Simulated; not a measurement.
# TlZn4P3, r2SCAN: a self-consistent calculation at fixed positions

Program: an electronic-structure code (development build), plane waves with its own PAW datasets. The cell is a known structure type with other elements put in, then strained and with its atoms displaced. It was generated, and needn't be a real material.

## Input

Lengths are in Å, energies in eV and positions fractional. Keys for the starting density, mixing and convergence are left out.

```yaml
crystal:
  lattice:
    - [4.037679, 0.009674, -0.003368]
    - [-2.010461, 3.476413, 0.004983]
    - [-0.015073, -2.3101, 11.356618]
  atoms:
    - { symbol: Tl, position: [0.480397, 0.986406, 0.504983] }
    - { symbol: Zn, position: [0.316406, 0.60849, 0.909847] }
    - { symbol: Zn, position: [0.686228, 0.39877, 0.089749] }
    - { symbol: Zn, position: [0.087609, 0.15497, 0.257635] }
    - { symbol: Zn, position: [0.891801, 0.817585, 0.741429] }
    - { symbol: P, position: [0.226737, 0.471202, 0.703685] }
    - { symbol: P, position: [0.751184, 0.517628, 0.296958] }
    - { symbol: P, position: [0.007211, 0.994248, 0.002418] }
kpoints:
  mp_grid: { grid: [5, 5, 2], shift: [0.0, 0.0, 0.5] }
magnetization:
  spin_polarized: false
scf:
  occupations: { method: fermi_dirac }
  lower_state_search: "off"
hamiltonian:
  pseudopotentials: { kind: paw }
  xc: r2scan
total_charge: 1
basis:
  ecutwfc: 500
```

## Result

- Free energy: -27048.0003 eV per cell, -3381.0000 eV per atom (its zero depends on the PAW datasets)
- Energy extrapolated to zero smearing: -27047.9577 eV per cell
- Valence electrons: 75
- k-points at the start of the run: 25
- Spin: not polarised

Electrons near each atom are the smooth valence density's integral over a sphere (radii in Å: Tl 1.40, Zn 1.40, P 1.39). The spheres may overlap, only waves up to 11 Å⁻¹ are summed, and the values aren't ionic charges.

| Atom | Electrons |
|---|---|
| Tl 1 | 11.12 |
| Zn 2 | 11.20 |
| Zn 3 | 11.22 |
| Zn 4 | 11.31 |
| Zn 5 | 11.32 |
| P 6 | 4.53 |
| P 7 | 4.51 |
| P 8 | 4.50 |

Long-wave Fourier components of the smooth valence density, as its integral over the cell times exp(-iG·r), in electrons:

| h k l | d, Å | Re | Im |
|---|---|---|---|
| 0 0 1 | 11.359 | 8.08 | 0.34 |
| 0 0 2 | 5.679 | -4.19 | -0.85 |
| 0 0 3 | 3.786 | -1.15 | 0.66 |
| 1 0 0 | 3.482 | 2.33 | -0.05 |
| 1 -1 0 | 3.468 | 6.54 | -0.90 |
| 0 1 -1 | 3.462 | 4.21 | 0.65 |
| 1 0 -1 | 3.429 | 0.32 | 1.55 |
| 1 -1 1 | 3.413 | -0.52 | -0.67 |
| 0 1 0 | 3.412 | 0.14 | 1.68 |
| 1 0 1 | 3.237 | 5.35 | 0.07 |
| 1 -1 -1 | 3.229 | 10.5 | 0.79 |
| 0 1 -2 | 3.220 | 6.94 | 0.47 |
| 1 0 -2 | 3.114 | -35.3 | -1.91 |
| 0 1 1 | 3.103 | -35.9 | -1.29 |

This state isn't known to be the ground state.
